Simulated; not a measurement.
# Pb2SmAl2, a composed functional +U: a self-consistent calculation at fixed positions

Program: an electronic-structure code (development build), plane waves with its own PAW datasets. The cell is a known structure type with other elements put in, then strained and with its atoms displaced. It was generated, and needn't be a real material.

## Input

Lengths are in Å, energies in eV and positions fractional. Keys for the starting density, mixing and convergence are left out.

```yaml
crystal:
  lattice:
    - [-0.024527, 4.483891, 0.038944]
    - [4.477241, -0.024527, 0.009057]
    - [2.214995, 2.180827, -5.58111]
  atoms:
    - { symbol: Pb, position: [0.360516, 0.421057, 0.211346] }
    - { symbol: Pb, position: [0.625103, 0.602942, 0.769831] }
    - { symbol: Sm, position: [0.959754, 0.015133, 0.00789] }
    - { symbol: Al, position: [0.815493, 0.243403, 0.495278] }
    - { symbol: Al, position: [0.225329, 0.766651, 0.544733] }
kpoints:
  mp_grid: { grid: [4, 4, 3], shift: [0.5, 0.0, 0.0] }
magnetization:
  spin_polarized: false
scf:
  occupations: { method: fermi_dirac, width: 0.0395 }
hamiltonian:
  pseudopotentials: { kind: paw }
  xc: { exchange: { pbe: 0.66, slater: 0.34 }, correlation: lyp }
  hubbard:
    projectors: all-electron-ortho-atomic
    sites: [{ species: Sm, l: f, u_eff: 3.11 }]
basis:
  ecutwfc: 420
```

## Result

- Free energy: -32698.1988 eV per cell, -6539.6398 eV per atom (its zero depends on the PAW datasets)
- Energy extrapolated to zero smearing: -32698.1950 eV per cell
- Valence electrons: 50
- k-points at the start of the run: 24
- Spin: not polarised

Electrons near each atom are the smooth valence density's integral over a sphere (radii in Å: Pb 1.40, Sm 1.40, Al 1.40). The spheres may overlap, only waves up to 11 Å⁻¹ are summed, and the values aren't ionic charges.

| Atom | Electrons |
|---|---|
| Pb 1 | 12.50 |
| Pb 2 | 12.56 |
| Sm 3 | 13.82 |
| Al 4 | 2.24 |
| Al 5 | 2.18 |

Eigenvalues of the Hubbard occupation matrices (for one spin):

- Sm 3 4f: 0.00 0.00 0.01 0.01 0.96 0.96 0.97

Long-wave Fourier components of the smooth valence density, as its integral over the cell times exp(-iG·r), in electrons:

| h k l | d, Å | Re | Im |
|---|---|---|---|
| 0 0 1 | 5.604 | 13.4 | 0.07 |
| 1 0 0 | 4.188 | -1.63 | 2.14 |
| 0 1 0 | 4.164 | -5.12 | 0.14 |
| 0 1 1 | 4.152 | -2.95 | -1.28 |
| 1 0 1 | 4.138 | -5.95 | 0.66 |
| 1 -1 0 | 3.186 | 22.8 | 5.17 |
| 1 1 1 | 3.151 | 23.7 | 1.83 |
| 1 0 -1 | 2.895 | 16.4 | 2.39 |
| 0 1 -1 | 2.874 | 13.8 | -1.10 |
| 0 1 2 | 2.863 | 16.9 | -1.34 |
| 1 0 2 | 2.846 | 13.3 | 2.10 |
| 0 0 2 | 2.802 | -4.27 | -2.56 |
| 1 -1 -1 | 2.781 | 6.99 | 3.04 |
| 1 1 0 | 2.764 | 10.9 | 1.05 |

This state isn't known to be the ground state.
